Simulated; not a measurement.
# Ga2Ir4, r2SCAN with spin-orbit coupling: a self-consistent calculation at fixed positions

Program: an electronic-structure code (development build), plane waves with its own PAW datasets. The cell is a known structure type with other elements put in, at an estimated volume. It was generated, and needn't be a real material.

## Input

Lengths are in Å, energies in eV and positions fractional. Keys for the starting density, mixing and convergence are left out.

```yaml
crystal:
  lattice:
    - [0.0, 3.568252, 3.568252]
    - [3.568252, 0.0, 3.568252]
    - [3.568252, 3.568252, 0.0]
  atoms:
    - { symbol: Ga, position: [0.0, 0.0, 0.0] }
    - { symbol: Ga, position: [0.25, 0.25, 0.25] }
    - { symbol: Ir, position: [0.625, 0.625, 0.625] }
    - { symbol: Ir, position: [0.125, 0.625, 0.625] }
    - { symbol: Ir, position: [0.625, 0.625, 0.125] }
    - { symbol: Ir, position: [0.625, 0.125, 0.625] }
kpoints:
  mp_grid: { grid: [5, 5, 5], shift: [0.0, 0.0, 0.0] }
magnetization:
  noncollinear: true
  spin_orbit: true
scf:
  occupations: { method: methfessel_paxton, width: 0.0141 }
hamiltonian:
  pseudopotentials: { kind: paw_fr }
  xc: r2scan
basis:
  ecutwfc: 500
```

## Result

- Free energy: -55268.5459 eV per cell, -9211.4243 eV per atom (its zero depends on the PAW datasets)
- Energy extrapolated to zero smearing: -55268.5458 eV per cell
- Valence electrons: 94
- k-points at the start of the run: 10
- Spin: spinor wavefunctions, with every site's spin moment under 0.01 μB

Electrons near each atom are the smooth valence density's integral over a sphere (radii in Å: Ga 1.40, Ir 1.40). The spheres may overlap, only waves up to 11 Å⁻¹ are summed, and the values aren't ionic charges.

| Atom | Electrons |
|---|---|
| Ga 1 | 11.94 |
| Ga 2 | 11.94 |
| Ir 3 | 16.43 |
| Ir 4 | 16.43 |
| Ir 5 | 16.43 |
| Ir 6 | 16.43 |

Long-wave Fourier components of the smooth valence density, as its integral over the cell times exp(-iG·r), in electrons:

| h k l | d, Å | Re | Im |
|---|---|---|---|
| 0 0 1 | 4.120 | -7.43 | 7.43 |
| 0 1 0 | 4.120 | -7.43 | 7.43 |
| 1 0 0 | 4.120 | -7.43 | 7.43 |
| 1 1 1 | 4.120 | -7.43 | -7.43 |
| 0 1 -1 | 2.523 | 16.2 | 0.00 |
| 1 0 -1 | 2.523 | 16.2 | 0.00 |
| 1 1 2 | 2.523 | 16.2 | 0.00 |
| 1 2 1 | 2.523 | 16.2 | 0.00 |
| 1 -1 0 | 2.523 | 16.2 | 0.00 |
| 2 1 1 | 2.523 | 16.2 | 0.00 |
| 0 1 2 | 2.152 | 16.5 | 16.5 |
| 0 2 1 | 2.152 | 16.5 | 16.5 |
| 1 0 2 | 2.152 | 16.5 | 16.5 |
| 1 1 -1 | 2.152 | 16.5 | -16.5 |

This state isn't known to be the ground state.
